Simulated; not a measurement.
# Li4Si2Ho2, r2SCAN: a self-consistent calculation at fixed positions

Program: an electronic-structure code (development build), plane waves with its own PAW datasets. The cell is a known structure type with other elements put in, then strained and with its atoms displaced. It was generated, and needn't be a real material.

## Input

Lengths are in Å, energies in eV and positions fractional. Keys for the starting density, mixing and convergence are left out.

```yaml
crystal:
  lattice:
    - [4.542658, -0.022198, -0.007255]
    - [-0.031612, 6.468676, -0.006392]
    - [-0.009566, -0.005919, 5.995717]
  atoms:
    - { symbol: Li, position: [0.014621, 0.225801, 0.584753] }
    - { symbol: Li, position: [0.025326, 0.751514, 0.581126] }
    - { symbol: Li, position: [0.517991, 0.243174, 0.40161] }
    - { symbol: Li, position: [0.461054, 0.743129, 0.416651] }
    - { symbol: Si, position: [0.032884, 0.512937, 0.301548] }
    - { symbol: Si, position: [0.507628, 0.000883, 0.701505] }
    - { symbol: Ho, position: [0.979471, 0.014894, 0.114291] }
    - { symbol: Ho, position: [0.528951, 0.511423, 0.879662] }
kpoints:
  mp_grid: { grid: [4, 3, 3], shift: [0.0, 0.5, 0.0] }
magnetization:
  spin_polarized: false
scf:
  occupations: { method: fermi_dirac }
  lower_state_search: standard
hamiltonian:
  pseudopotentials: { kind: paw }
  xc: r2scan
basis:
  ecutwfc: 500
```

## Result

- Free energy: -24756.0334 eV per cell, -3094.5042 eV per atom (its zero depends on the PAW datasets)
- Energy extrapolated to zero smearing: -24755.6106 eV per cell
- Valence electrons: 62
- k-points at the start of the run: 19
- Spin: not polarised

Electrons near each atom are the smooth valence density's integral over a sphere (radii in Å: Li 1.40, Si 1.40, Ho 1.40). The spheres may overlap, only waves up to 11 Å⁻¹ are summed, and the values aren't ionic charges.

| Atom | Electrons |
|---|---|
| Li 1 | 2.79 |
| Li 2 | 2.91 |
| Li 3 | 2.81 |
| Li 4 | 2.90 |
| Si 5 | 3.13 |
| Si 6 | 3.13 |
| Ho 7 | 18.78 |
| Ho 8 | 18.77 |

Long-wave Fourier components of the smooth valence density, as its integral over the cell times exp(-iG·r), in electrons:

| h k l | d, Å | Re | Im |
|---|---|---|---|
| 0 1 0 | 6.468 | 0.39 | -0.12 |
| 0 0 1 | 5.996 | 16.4 | 0.31 |
| 1 0 0 | 4.543 | 0.12 | 3.90 |
| 0 1 -1 | 4.402 | 1.92 | 16.9 |
| 0 1 1 | 4.393 | -1.65 | -17.9 |
| 1 -1 0 | 3.735 | 26.0 | 1.98 |
| 1 1 0 | 3.700 | 27.7 | -2.61 |
| 1 0 -1 | 3.626 | 1.20 | 23.5 |
| 1 0 1 | 3.615 | -0.59 | -15.0 |
| 0 2 0 | 3.234 | 23.1 | -5.79 |
| 1 -1 -1 | 3.172 | 18.7 | 0.11 |
| 1 -1 1 | 3.168 | 24.7 | 2.13 |
| 1 1 -1 | 3.154 | 17.0 | -2.19 |
| 1 1 1 | 3.144 | 23.4 | -2.38 |

This state isn't known to be the ground state.
